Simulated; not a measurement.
# Bi2Li6Mn2, a composed functional: a self-consistent calculation at fixed positions

Program: an electronic-structure code (development build), plane waves with its own PAW datasets. The cell is a known structure type with other elements put in, at an estimated volume. It was generated, and needn't be a real material.

## Input

Lengths are in Å, energies in eV and positions fractional. Keys for the starting density, mixing and convergence are left out.

```yaml
crystal:
  lattice:
    - [2.889322, 1.668147, 4.648853]
    - [-2.889322, 1.668147, 4.648853]
    - [0.0, -3.336304, 4.648853]
  atoms:
    - { symbol: Bi, position: [0.75, 0.75, 0.75] }
    - { symbol: Bi, position: [0.25, 0.25, 0.25] }
    - { symbol: Li, position: [0.8067, 0.6933, 0.25] }
    - { symbol: Li, position: [0.25, 0.8067, 0.6933] }
    - { symbol: Li, position: [0.6933, 0.25, 0.8067] }
    - { symbol: Li, position: [0.1933, 0.3067, 0.75] }
    - { symbol: Li, position: [0.75, 0.1933, 0.3067] }
    - { symbol: Li, position: [0.3067, 0.75, 0.1933] }
    - { symbol: Mn, position: [0.0, 0.0, 0.0] }
    - { symbol: Mn, position: [0.5, 0.5, 0.5] }
kpoints:
  mp_grid: { grid: [4, 4, 4], shift: [0.5, 0.5, 0.5] }
magnetization:
  spin_polarized: false
scf:
  occupations: { method: fermi_dirac }
  lower_state_search: "off"
hamiltonian:
  pseudopotentials: { kind: paw }
  xc: { exchange: { pbe: 0.66, rpbe: 0.34 }, correlation: pbe }
basis:
  ecutwfc: 420
```

## Result

- Free energy: -33822.3863 eV per cell, -3382.2386 eV per atom (its zero depends on the PAW datasets)
- Energy extrapolated to zero smearing: -33822.1318 eV per cell
- Valence electrons: 78
- k-points at the start of the run: 10
- Spin: not polarised

Electrons near each atom are the smooth valence density's integral over a sphere (radii in Å: Bi 1.40, Li 1.40, Mn 1.40). The spheres may overlap, only waves up to 11 Å⁻¹ are summed, and the values aren't ionic charges.

| Atom | Electrons |
|---|---|
| Bi 1 | 12.92 |
| Bi 2 | 12.92 |
| Li 3 | 3.78 |
| Li 4 | 3.78 |
| Li 5 | 3.78 |
| Li 6 | 3.78 |
| Li 7 | 3.78 |
| Li 8 | 3.78 |
| Mn 9 | 14.70 |
| Mn 10 | 14.70 |

Long-wave Fourier components of the smooth valence density, as its integral over the cell times exp(-iG·r), in electrons:

| h k l | d, Å | Re | Im |
|---|---|---|---|
| 1 1 0 | 4.066 | 7.75 | 0.00 |
| 0 1 1 | 4.066 | 7.75 | 0.00 |
| 1 0 1 | 4.066 | 7.75 | 0.00 |
| 0 1 -1 | 2.889 | 31.4 | 0.00 |
| 1 0 -1 | 2.889 | 31.4 | 0.00 |
| 1 -1 0 | 2.889 | 31.4 | 0.00 |
| 1 1 2 | 2.861 | 32.1 | 0.00 |
| 1 2 1 | 2.861 | 32.1 | 0.00 |
| 2 1 1 | 2.861 | 32.1 | 0.00 |
| 0 1 2 | 2.454 | 4.50 | 0.00 |
| 1 0 2 | 2.454 | -4.50 | 0.00 |
| 0 2 1 | 2.454 | -4.50 | 0.00 |
| 1 2 0 | 2.454 | 4.50 | 0.00 |
| 2 0 1 | 2.454 | 4.50 | 0.00 |

This state isn't known to be the ground state.
